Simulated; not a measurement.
# HgBa2, a composed functional: a self-consistent calculation at fixed positions

Program: an electronic-structure code (development build), plane waves with its own PAW datasets. The cell is a known structure type with other elements put in, at an estimated volume. It was generated, and needn't be a real material.

## Input

Lengths are in Å, energies in eV and positions fractional. Keys for the starting density, mixing and convergence are left out.

```yaml
crystal:
  lattice:
    - [0.0, 4.258578, 0.0]
    - [4.258578, 0.0, 0.0]
    - [2.129289, 2.129289, -7.576121]
  atoms:
    - { symbol: Hg, position: [0.0, 0.0, 0.0] }
    - { symbol: Ba, position: [0.37, 0.37, 0.26] }
    - { symbol: Ba, position: [0.63, 0.63, 0.74] }
kpoints:
  mp_grid: { grid: [5, 5, 3], shift: [0.0, 0.0, 0.0] }
magnetization:
  spin_polarized: false
scf:
  occupations: { method: fermi_dirac }
  lower_state_search: "off"
hamiltonian:
  pseudopotentials: { kind: paw }
  xc: { exchange: r2scan, correlation: pbe }
basis:
  ecutwfc: 500
```

## Result

- Free energy: -25754.8116 eV per cell, -8584.9372 eV per atom (its zero depends on the PAW datasets)
- Energy extrapolated to zero smearing: -25754.7632 eV per cell
- Valence electrons: 40
- k-points at the start of the run: 24
- Spin: not polarised

Electrons near each atom are the smooth valence density's integral over a sphere (radii in Å: Hg 1.40, Ba 1.40). The spheres may overlap, only waves up to 11 Å⁻¹ are summed, and the values aren't ionic charges.

| Atom | Electrons |
|---|---|
| Hg 1 | 18.59 |
| Ba 2 | 7.34 |
| Ba 3 | 7.34 |

Long-wave Fourier components of the smooth valence density, as its integral over the cell times exp(-iG·r), in electrons:

| h k l | d, Å | Re | Im |
|---|---|---|---|
| 0 0 1 | 7.576 | 17.5 | 0.00 |
| 0 1 0 | 4.100 | 8.27 | 0.00 |
| 0 1 1 | 4.100 | 8.27 | 0.00 |
| 1 0 0 | 4.100 | 8.27 | 0.00 |
| 1 0 1 | 4.100 | 8.27 | 0.00 |
| 0 0 2 | 3.788 | 5.25 | 0.00 |
| 0 1 2 | 3.256 | 19.2 | 0.00 |
| 0 1 -1 | 3.256 | 19.2 | 0.00 |
| 1 0 2 | 3.256 | 19.2 | 0.00 |
| 1 0 -1 | 3.256 | 19.2 | 0.00 |
| 1 1 1 | 3.011 | 19.5 | 0.00 |
| 1 -1 0 | 3.011 | 19.5 | 0.00 |
| 1 1 0 | 2.798 | 11.2 | 0.00 |
| 1 1 2 | 2.798 | 11.2 | 0.00 |

This state isn't known to be the ground state.
